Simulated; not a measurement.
# LuVGa2, PBE: a self-consistent calculation at fixed positions

Program: an electronic-structure code (development build), plane waves with its own PAW datasets. The cell is a known structure type with other elements put in, at an estimated volume. It was generated, and needn't be a real material.

## Input

Lengths are in Å, energies in eV and positions fractional. Keys for the starting density, mixing and convergence are left out.

```yaml
crystal:
  lattice:
    - [3.484588, 0.0, 0.0]
    - [-1.742294, 3.017747, 0.0]
    - [-1.742294, 1.005916, 6.43297]
  atoms:
    - { symbol: Lu, position: [0.5, 0.5, 0.5] }
    - { symbol: V, position: [0.0, 0.0, 0.0] }
    - { symbol: Ga, position: [0.23369, 0.76631, 0.70107] }
    - { symbol: Ga, position: [0.76631, 0.23369, 0.29893] }
kpoints:
  mp_grid: { grid: [6, 6, 3], shift: [0.0, 0.0, 0.5] }
magnetization:
  spin_polarized: false
scf:
  occupations: { method: gaussian, width: 0.032 }
  lower_state_search: "off"
hamiltonian:
  pseudopotentials: { kind: paw }
  xc: pbe
basis:
  ecutwfc: 420
```

## Result

- Free energy: -25206.6514 eV per cell, -6301.6628 eV per atom (its zero depends on the PAW datasets)
- Energy extrapolated to zero smearing: -25206.6496 eV per cell
- Valence electrons: 64
- k-points at the start of the run: 34
- Spin: not polarised

Electrons near each atom are the smooth valence density's integral over a sphere (radii in Å: Lu 1.40, V 1.40, Ga 1.40). The spheres may overlap, only waves up to 11 Å⁻¹ are summed, and the values aren't ionic charges.

| Atom | Electrons |
|---|---|
| Lu 1 | 23.81 |
| V 2 | 11.67 |
| Ga 3 | 12.61 |
| Ga 4 | 12.61 |

Long-wave Fourier components of the smooth valence density, as its integral over the cell times exp(-iG·r), in electrons:

| h k l | d, Å | Re | Im |
|---|---|---|---|
| 0 0 1 | 6.433 | -18.3 | 0.00 |
| 0 0 2 | 3.216 | 11.3 | 0.00 |
| 0 1 0 | 2.982 | -7.07 | 0.00 |
| 1 0 0 | 2.982 | -7.07 | 0.00 |
| 1 -1 -1 | 2.982 | -7.07 | 0.00 |
| 0 1 1 | 2.880 | 7.41 | 0.00 |
| 1 0 -1 | 2.880 | 7.41 | 0.00 |
| 1 -1 0 | 2.880 | 7.42 | 0.00 |
| 0 1 -1 | 2.558 | 37.8 | 0.00 |
| 1 0 1 | 2.558 | 37.8 | 0.00 |
| 1 -1 -2 | 2.558 | 37.8 | 0.00 |
| 0 1 2 | 2.377 | -0.10 | 0.00 |
| 1 0 -2 | 2.377 | -0.10 | 0.00 |
| 1 -1 1 | 2.377 | -0.10 | 0.00 |

This state isn't known to be the ground state.
